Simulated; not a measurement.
# Cd2Se4Sn, r2SCAN: a self-consistent calculation at fixed positions

Program: an electronic-structure code (development build), plane waves with its own PAW datasets. The cell is a known structure type with other elements put in, then strained and with its atoms displaced. It was generated, and needn't be a real material.

## Input

Lengths are in Å, energies in eV and positions fractional. Keys for the starting density, mixing and convergence are left out.

```yaml
crystal:
  lattice:
    - [-0.153844, 5.803614, -0.053013]
    - [5.762752, -0.153844, 0.053113]
    - [2.751327, 2.877913, -5.771003]
  atoms:
    - { symbol: Cd, position: [0.508985, 0.515398, 0.990645], spin: 0.1429 }
    - { symbol: Cd, position: [0.250992, 0.781814, 0.473376], spin: 0.1429 }
    - { symbol: Se, position: [0.904345, 0.316914, 0.767728], spin: 0.1429 }
    - { symbol: Se, position: [0.712441, 0.679697, 0.203305], spin: 0.1429 }
    - { symbol: Se, position: [0.366763, 0.900451, 0.79013], spin: 0.1429 }
    - { symbol: Se, position: [0.08447, 0.096176, 0.229815], spin: 0.1429 }
    - { symbol: Sn, position: [0.785667, 0.293391, 0.475842], spin: 0.1429 }
kpoints:
  mp_grid: { grid: [4, 4, 3], shift: [0.5, 0.0, 0.0] }
magnetization:
  spin_polarized: true
scf:
  occupations: { method: fermi_dirac, width: 0.0849 }
hamiltonian:
  pseudopotentials: { kind: paw }
  xc: r2scan
basis:
  ecutwfc: 500
total_charge: -1.0
```

## Result

- Free energy: -44481.6847 eV per cell, -6354.5264 eV per atom (its zero depends on the PAW datasets)
- Energy extrapolated to zero smearing: -44481.6441 eV per cell
- Valence electrons: 119
- k-points at the start of the run: 24
- Spin: collinear, with every site's spin moment under 0.01 μB

Electrons near each atom are the smooth valence density's integral over a sphere (radii in Å: Cd 1.40, Se 1.40, Sn 1.40). The spheres may overlap, only waves up to 11 Å⁻¹ are summed, and the values aren't ionic charges.

| Atom | Electrons |
|---|---|
| Cd 1 | 18.79 |
| Cd 2 | 18.74 |
| Se 3 | 15.15 |
| Se 4 | 15.12 |
| Se 5 | 15.10 |
| Se 6 | 15.15 |
| Sn 7 | 12.44 |

Long-wave Fourier components of the smooth valence density, as its integral over the cell times exp(-iG·r), in electrons:

| h k l | d, Å | Re | Im |
|---|---|---|---|
| 0 0 1 | 5.770 | -0.22 | -3.45 |
| 1 0 1 | 5.217 | -13.0 | 0.61 |
| 0 1 0 | 5.188 | -5.56 | 7.80 |
| 1 0 0 | 5.144 | -3.86 | -1.24 |
| 0 1 1 | 5.115 | -5.48 | -2.45 |
| 1 -1 0 | 4.197 | -7.97 | -0.57 |
| 1 1 1 | 3.981 | -6.03 | -0.75 |
| 1 -1 1 | 3.436 | 32.6 | -36.3 |
| 1 -1 -1 | 3.353 | 43.5 | 42.2 |
| 1 1 0 | 3.277 | 32.3 | -49.8 |
| 1 1 2 | 3.276 | 40.1 | 40.6 |
| 1 0 2 | 3.231 | -12.6 | -10.8 |
| 0 1 -1 | 3.225 | -21.1 | -0.16 |
| 1 0 -1 | 3.179 | -21.6 | 13.7 |

This state isn't known to be the ground state.
